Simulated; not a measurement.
# Cu2O4Rb2, r2SCAN +U: a self-consistent calculation at fixed positions

Program: an electronic-structure code (development build), plane waves with its own PAW datasets. The cell matches entry 1527506 of the Crystallography Open Database, at 0.982 times its volume per atom.

## Input

Lengths are in Å, energies in eV and positions fractional. Keys for the starting density, mixing and convergence are left out.

```yaml
crystal:
  lattice:
    - [2.37534201, 5.97314036, 0.0]
    - [2.37534201, -5.97314036, 0.0]
    - [0.0, 0.0, -5.39669753]
  atoms:
    - { symbol: Cu, position: [0.0, 0.0, 0.75] }
    - { symbol: Cu, position: [0.0, 0.0, 0.25] }
    - { symbol: O, position: [0.104, 0.896, 0.0] }
    - { symbol: O, position: [0.896, 0.104, 0.5] }
    - { symbol: O, position: [0.896, 0.104, 0.0] }
    - { symbol: O, position: [0.104, 0.896, 0.5] }
    - { symbol: Rb, position: [0.308, 0.692, 0.75] }
    - { symbol: Rb, position: [0.692, 0.308, 0.25] }
kpoints:
  mp_grid: { grid: [4, 4, 4], shift: [0.0, 0.0, 0.5] }
magnetization:
  spin_polarized: true
scf:
  occupations: { method: fermi_dirac, width: 0.0378 }
hamiltonian:
  pseudopotentials: { kind: paw }
  xc: r2scan
  hubbard:
    projectors: all-electron-ortho-atomic
    sites: [{ species: Cu, l: d, u_eff: 4.61 }]
basis:
  ecutwfc: 500
```

## Result

- Free energy: -22088.9354 eV per cell, -2761.1169 eV per atom (its zero depends on the PAW datasets)
- Energy extrapolated to zero smearing: -22088.9354 eV per cell
- Valence electrons: 80
- k-points at the start of the run: 14
- Spin: collinear, with every site's spin moment under 0.01 μB

Electrons near each atom are the smooth valence density's integral over a sphere (radii in Å: Cu 1.40, O 0.95, Rb 1.40). The spheres may overlap, only waves up to 11 Å⁻¹ are summed, and the values aren't ionic charges.

| Atom | Electrons |
|---|---|
| Cu 1 | 19.88 |
| Cu 2 | 19.88 |
| O 3 | 5.64 |
| O 4 | 5.64 |
| O 5 | 5.64 |
| O 6 | 5.64 |
| Rb 7 | 7.50 |
| Rb 8 | 7.50 |

Long-wave Fourier components of the smooth valence density, as its integral over the cell times exp(-iG·r), in electrons:

| h k l | d, Å | Re | Im |
|---|---|---|---|
| 1 -1 0 | 5.973 | 30.2 | 0.00 |
| 0 1 0 | 4.414 | 45.6 | 0.00 |
| 1 0 0 | 4.414 | 45.6 | 0.00 |
| 1 -1 1 | 4.004 | -7.52 | 0.00 |
| 1 -1 -1 | 4.004 | 7.52 | 0.00 |
| 0 1 1 | 3.417 | -9.13 | 0.00 |
| 0 1 -1 | 3.417 | 9.13 | 0.00 |
| 1 0 1 | 3.417 | 9.13 | 0.00 |
| 1 0 -1 | 3.417 | -9.13 | 0.00 |
| 1 -2 0 | 3.052 | 29.6 | 0.00 |
| 2 -1 0 | 3.052 | 29.6 | 0.00 |
| 2 -2 0 | 2.987 | 13.9 | 0.00 |
| 0 0 2 | 2.698 | -17.8 | 0.00 |
| 1 -2 1 | 2.656 | -3.25 | 0.00 |

This state isn't known to be the ground state.
